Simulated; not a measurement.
# Fe2S2, PBE: a self-consistent calculation at fixed positions

Program: an electronic-structure code (development build), plane waves with its own PAW datasets. The cell is strained, with displaced atoms. It was generated, and needn't be a real material.

## Input

Lengths are in Å, energies in eV and positions fractional. Keys for the starting density, mixing and convergence are left out.

```yaml
crystal:
  lattice:
    - [3.336046, 0.005888, 0.01848]
    - [-1.662924, 2.907373, -0.012139]
    - [0.030602, -0.005543, 5.518889]
  atoms:
    - { symbol: Fe, position: [0.023065, 0.027017, 0.048975] }
    - { symbol: Fe, position: [0.917457, 0.887857, 0.563477] }
    - { symbol: S, position: [0.333255, 0.582945, 0.25221] }
    - { symbol: S, position: [0.656457, 0.353511, 0.742377] }
kpoints:
  mp_grid: { grid: [6, 6, 3], shift: [0.0, 0.5, 0.0] }
magnetization:
  spin_polarized: false
scf:
  occupations: { method: fermi_dirac, width: 0.0587 }
  lower_state_search: "off"
hamiltonian:
  pseudopotentials: { kind: paw }
  xc: pbe
basis:
  ecutwfc: 420
```

## Result

- Free energy: -10764.5173 eV per cell, -2691.1293 eV per atom (its zero depends on the PAW datasets)
- Energy extrapolated to zero smearing: -10764.4857 eV per cell
- Valence electrons: 44
- k-points at the start of the run: 54
- Spin: not polarised

Electrons near each atom are the smooth valence density's integral over a sphere (radii in Å: Fe 1.40, S 1.32). The spheres may overlap, only waves up to 11 Å⁻¹ are summed, and the values aren't ionic charges.

| Atom | Electrons |
|---|---|
| Fe 1 | 16.16 |
| Fe 2 | 16.45 |
| S 3 | 5.73 |
| S 4 | 6.04 |

Long-wave Fourier components of the smooth valence density, as the integral over the cell of the density times exp(-iG·r), in electrons:

| h k l | d, Å | Re | Im |
|---|---|---|---|
| 0 0 1 | 5.519 | 0.17 | 1.22 |
| 0 1 0 | 2.910 | 16.0 | 4.68 |
| 1 0 0 | 2.899 | 18.3 | 3.88 |
| 1 -1 0 | 2.890 | 21.4 | -1.66 |
| 0 0 2 | 2.759 | 12.0 | -14.5 |
| 0 1 -1 | 2.576 | 3.38 | -8.38 |
| 1 0 1 | 2.575 | -4.15 | -6.04 |
| 0 1 1 | 2.572 | 1.77 | -7.46 |
| 1 -1 1 | 2.571 | 5.04 | 2.36 |
| 1 0 -1 | 2.557 | 7.21 | -6.59 |
| 1 -1 -1 | 2.549 | -3.91 | 1.91 |
| 1 0 2 | 2.007 | 15.1 | -8.17 |
| 1 -1 2 | 2.006 | 11.8 | -11.8 |
| 0 1 -2 | 2.004 | 9.39 | 12.2 |

This state isn't known to be the ground state. Spin polarisation was switched off, and a magnetic state may lie much lower.
